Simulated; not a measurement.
# HoSnNi, PBEsol: a self-consistent calculation at fixed positions

Program: an electronic-structure code (development build), plane waves with its own PAW datasets. The cell is a crystal's, with a point defect. It was generated, and needn't be a real material.

## Input

Lengths are in Å, energies in eV and positions fractional. Keys for the starting density, mixing and convergence are left out.

```yaml
crystal:
  lattice:
    - [-0.009433, 3.219411, 3.267691]
    - [3.225141, -0.016863, 3.275121]
    - [3.208084, 3.209784, 0.000194]
  atoms:
    - { symbol: Ho, position: [0.00981, 0.99517, 0.99966] }
    - { symbol: Sn, position: [0.24581, 0.251045, 0.240216] }
    - { symbol: Ni, position: [0.482429, 0.485052, 0.498572] }
kpoints:
  mp_grid: { grid: [5, 5, 5], shift: [0.0, 0.5, 0.0] }
magnetization:
  spin_polarized: false
scf:
  occupations: { method: fermi_dirac }
  lower_state_search: "off"
hamiltonian:
  pseudopotentials: { kind: paw }
  xc: pbesol
basis:
  ecutwfc: 420
```

## Result

- Free energy: -22960.4983 eV per cell, -7653.4994 eV per atom (its zero depends on the PAW datasets)
- Energy extrapolated to zero smearing: -22960.1415 eV per cell
- Valence electrons: 53
- k-points at the start of the run: 63
- Spin: not polarised

Electrons near each atom are the smooth valence density's integral over a sphere (radii in Å: Ho 1.40, Sn 1.40, Ni 1.38). The spheres may overlap, only waves up to 11 Å⁻¹ are summed, and the values aren't ionic charges.

| Atom | Electrons |
|---|---|
| Ho 1 | 19.09 |
| Sn 2 | 12.57 |
| Ni 3 | 17.31 |

Long-wave Fourier components of the smooth valence density, as its integral over the cell times exp(-iG·r), in electrons:

| h k l | d, Å | Re | Im |
|---|---|---|---|
| 0 1 0 | 3.755 | 0.53 | -10.6 |
| 1 0 0 | 3.744 | 0.85 | -12.3 |
| 1 1 1 | 3.729 | 0.06 | 5.96 |
| 0 0 1 | 3.729 | 1.12 | -9.71 |
| 1 1 0 | 3.271 | 19.4 | 2.25 |
| 1 0 1 | 3.223 | 19.5 | 0.07 |
| 0 1 1 | 3.221 | 19.5 | 1.43 |
| 0 1 -1 | 2.298 | 28.7 | 0.88 |
| 1 2 1 | 2.298 | 28.1 | 4.00 |
| 2 1 1 | 2.293 | 28.0 | 3.38 |
| 1 0 -1 | 2.293 | 28.6 | 0.27 |
| 1 -1 0 | 2.288 | 28.6 | -0.61 |
| 1 1 2 | 2.269 | 28.0 | 3.12 |
| 1 2 0 | 1.971 | -0.66 | 1.96 |

This state isn't known to be the ground state.
